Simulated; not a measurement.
# Tm2In2Ni8, PBE: a self-consistent calculation at fixed positions

Program: an electronic-structure code (development build), plane waves with its own PAW datasets. The cell is strained, with displaced atoms. It was generated, and needn't be a real material.

## Input

Lengths are in Å, energies in eV and positions fractional. Keys for the starting density, mixing and convergence are left out.

```yaml
crystal:
  lattice:
    - [-3.524776, -0.046406, 3.581464]
    - [3.614766, 0.01335, 3.671453]
    - [0.059756, 7.323876, -0.033056]
  atoms:
    - { symbol: Tm, position: [0.030541, 0.504998, 0.752722] }
    - { symbol: Tm, position: [0.486929, 0.011365, 0.251508] }
    - { symbol: In, position: [0.05006, 0.976298, 0.042835] }
    - { symbol: In, position: [0.544402, 0.506713, 0.516103] }
    - { symbol: Ni, position: [0.988748, 0.744868, 0.349787] }
    - { symbol: Ni, position: [0.524587, 0.251178, 0.894346] }
    - { symbol: Ni, position: [0.25155, 0.01987, 0.65737] }
    - { symbol: Ni, position: [0.754193, 0.52824, 0.118102] }
    - { symbol: Ni, position: [0.217394, 0.501673, 0.109917] }
    - { symbol: Ni, position: [0.726721, 0.060061, 0.626416] }
    - { symbol: Ni, position: [0.038482, 0.234724, 0.391418] }
    - { symbol: Ni, position: [0.527374, 0.776234, 0.878208] }
kpoints:
  mp_grid: { grid: [4, 4, 3], shift: [0.5, 0.0, 0.0] }
magnetization:
  spin_polarized: false
scf:
  occupations: { method: fermi_dirac }
  lower_state_search: "off"
hamiltonian:
  pseudopotentials: { kind: paw }
  xc: pbe
basis:
  ecutwfc: 420
```

## Result

- Free energy: -83738.1501 eV per cell, -6978.1792 eV per atom (its zero depends on the PAW datasets)
- Energy extrapolated to zero smearing: -83737.6028 eV per cell
- Valence electrons: 216
- k-points at the start of the run: 24
- Spin: not polarised

Electrons near each atom are the smooth valence density's integral over a sphere (radii in Å: Tm 1.40, In 1.40, Ni 1.38). The spheres may overlap, only waves up to 11 Å⁻¹ are summed, and the values aren't ionic charges.

| Atom | Electrons |
|---|---|
| Tm 1 | 20.96 |
| Tm 2 | 21.01 |
| In 3 | 11.64 |
| In 4 | 11.53 |
| Ni 5 | 17.63 |
| Ni 6 | 17.67 |
| Ni 7 | 17.62 |
| Ni 8 | 17.69 |
| Ni 9 | 17.71 |
| Ni 10 | 17.64 |
| Ni 11 | 17.60 |
| Ni 12 | 17.64 |

Long-wave Fourier components of the smooth valence density, as its integral over the cell times exp(-iG·r), in electrons:

| h k l | d, Å | Re | Im |
|---|---|---|---|
| 0 0 1 | 7.323 | 6.70 | -0.14 |
| 0 1 0 | 5.152 | 2.43 | -3.92 |
| 1 0 0 | 5.024 | 0.72 | -3.04 |
| 0 1 1 | 4.224 | -14.8 | 13.9 |
| 0 1 -1 | 4.203 | -30.5 | 5.94 |
| 1 0 -1 | 4.178 | -20.0 | 10.8 |
| 1 0 1 | 4.108 | -22.0 | -14.7 |
| 0 0 2 | 3.661 | -18.2 | -5.34 |
| 1 1 0 | 3.626 | -28.0 | -0.08 |
| 1 -1 0 | 3.569 | -21.1 | -8.49 |
| 1 1 -1 | 3.261 | -5.34 | -0.28 |
| 1 1 1 | 3.237 | -3.98 | 7.95 |
| 1 -1 -1 | 3.229 | 4.58 | 4.00 |
| 1 -1 1 | 3.187 | -10.9 | -13.7 |

This state isn't known to be the ground state.
